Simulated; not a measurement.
# LaCu2, PBE: a self-consistent calculation at fixed positions

Program: an electronic-structure code (development build), plane waves with its own PAW datasets. The cell is strained, with displaced atoms. It was generated, and needn't be a real material.

## Input

Lengths are in Å, energies in eV and positions fractional. Keys for the starting density, mixing and convergence are left out.

```yaml
crystal:
  lattice:
    - [2.05771, 3.780026, -0.023541]
    - [-2.306777, 3.923825, -0.06335]
    - [0.03499, -0.044094, 3.883762]
  atoms:
    - { symbol: La, position: [0.978297, 0.017819, 0.99881] }
    - { symbol: Cu, position: [0.303274, 0.366244, 0.501977] }
    - { symbol: Cu, position: [0.642836, 0.674326, 0.499469] }
kpoints:
  mp_grid: { grid: [5, 5, 5], shift: [0.0, 0.0, 0.0] }
magnetization:
  spin_polarized: false
scf:
  occupations: { method: fermi_dirac }
  lower_state_search: "off"
hamiltonian:
  pseudopotentials: { kind: paw }
  xc: pbe
basis:
  ecutwfc: 420
```

## Result

- Free energy: -19501.0947 eV per cell, -6500.3649 eV per atom (its zero depends on the PAW datasets)
- Energy extrapolated to zero smearing: -19501.0637 eV per cell
- Valence electrons: 49
- k-points at the start of the run: 63
- Spin: not polarised

Electrons near each atom are the smooth valence density's integral over a sphere (radii in Å: La 1.40, Cu 1.40). The spheres may overlap, only waves up to 11 Å⁻¹ are summed, and the values aren't ionic charges.

| Atom | Electrons |
|---|---|
| La 1 | 8.23 |
| Cu 2 | 18.51 |
| Cu 3 | 18.51 |

Long-wave Fourier components of the smooth valence density, as its integral over the cell times exp(-iG·r), in electrons:

| h k l | d, Å | Re | Im |
|---|---|---|---|
| 0 1 0 | 3.901 | -12.4 | 1.68 |
| 0 0 1 | 3.883 | -26.5 | 0.19 |
| 1 1 0 | 3.845 | -8.65 | -0.46 |
| 1 0 0 | 3.690 | -9.71 | -1.84 |
| 0 1 -1 | 2.789 | 19.1 | -2.34 |
| 1 1 -1 | 2.762 | 16.1 | 0.65 |
| 0 1 1 | 2.716 | 19.0 | -2.44 |
| 1 1 1 | 2.703 | 15.4 | 0.56 |
| 1 0 1 | 2.680 | 16.5 | 2.67 |
| 1 0 -1 | 2.669 | 16.0 | 2.67 |
| 1 2 0 | 2.275 | 26.7 | -2.30 |
| 1 -1 0 | 2.179 | 24.8 | 7.49 |
| 2 1 0 | 2.149 | 25.1 | 5.29 |
| 1 2 -1 | 1.987 | -20.8 | 1.67 |

This state isn't known to be the ground state.
